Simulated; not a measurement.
# O2Cl2F2, r2SCAN: a self-consistent calculation at fixed positions

Program: an electronic-structure code (development build), plane waves with its own PAW datasets. The cell is a known structure type with other elements put in, then strained and with its atoms displaced. It was generated, and needn't be a real material.

## Input

Lengths are in Å, energies in eV and positions fractional. Keys for the starting density, mixing and convergence are left out.

```yaml
crystal:
  lattice:
    - [3.445606, 0.003543, 0.001565]
    - [0.003543, 3.464131, -0.00179]
    - [0.00274, -0.003135, 6.06661]
  atoms:
    - { symbol: O, position: [0.178571, 0.28942, 0.187841] }
    - { symbol: O, position: [0.7611, 0.699317, 0.805973] }
    - { symbol: Cl, position: [0.212635, 0.209362, 0.657755] }
    - { symbol: Cl, position: [0.750153, 0.789365, 0.355528] }
    - { symbol: F, position: [0.774643, 0.291811, 0.987987] }
    - { symbol: F, position: [0.217903, 0.743262, 0.038886] }
kpoints:
  mp_grid: { grid: [5, 5, 3], shift: [0.5, 0.5, 0.0] }
magnetization:
  spin_polarized: false
scf:
  occupations: { method: fermi_dirac }
  lower_state_search: "off"
hamiltonian:
  pseudopotentials: { kind: paw }
  xc: r2scan
basis:
  ecutwfc: 500
```

## Result

- Free energy: -4903.9746 eV per cell, -817.3291 eV per atom (its zero depends on the PAW datasets)
- Energy extrapolated to zero smearing: -4903.8544 eV per cell
- Valence electrons: 40
- k-points at the start of the run: 38
- Spin: not polarised

Electrons near each atom are the smooth valence density's integral over a sphere (radii in Å: O 0.95, Cl 1.28, F 0.96). The spheres may overlap, only waves up to 11 Å⁻¹ are summed, and the values aren't ionic charges.

| Atom | Electrons |
|---|---|
| O 1 | 5.12 |
| O 2 | 5.12 |
| Cl 3 | 5.86 |
| Cl 4 | 5.87 |
| F 5 | 6.49 |
| F 6 | 6.49 |

Long-wave Fourier components of the smooth valence density, as its integral over the cell times exp(-iG·r), in electrons:

| h k l | d, Å | Re | Im |
|---|---|---|---|
| 0 0 1 | 6.067 | 10.1 | -0.72 |
| 0 1 0 | 3.464 | -2.24 | 0.17 |
| 1 0 0 | 3.446 | 5.16 | 0.59 |
| 0 0 2 | 3.033 | 1.66 | -1.72 |
| 0 1 -1 | 3.010 | -2.73 | -0.03 |
| 0 1 1 | 3.007 | -3.87 | -0.58 |
| 1 0 1 | 2.997 | -1.54 | -1.03 |
| 1 0 -1 | 2.995 | 5.78 | 0.81 |
| 1 1 0 | 2.445 | -2.48 | -2.86 |
| 1 -1 0 | 2.440 | 1.38 | 0.19 |
| 0 1 -2 | 2.283 | 5.02 | 0.00 |
| 0 1 2 | 2.281 | -5.47 | -0.25 |
| 1 0 2 | 2.278 | -10.5 | -1.14 |
| 1 0 -2 | 2.276 | 10.6 | 1.88 |

This state isn't known to be the ground state.
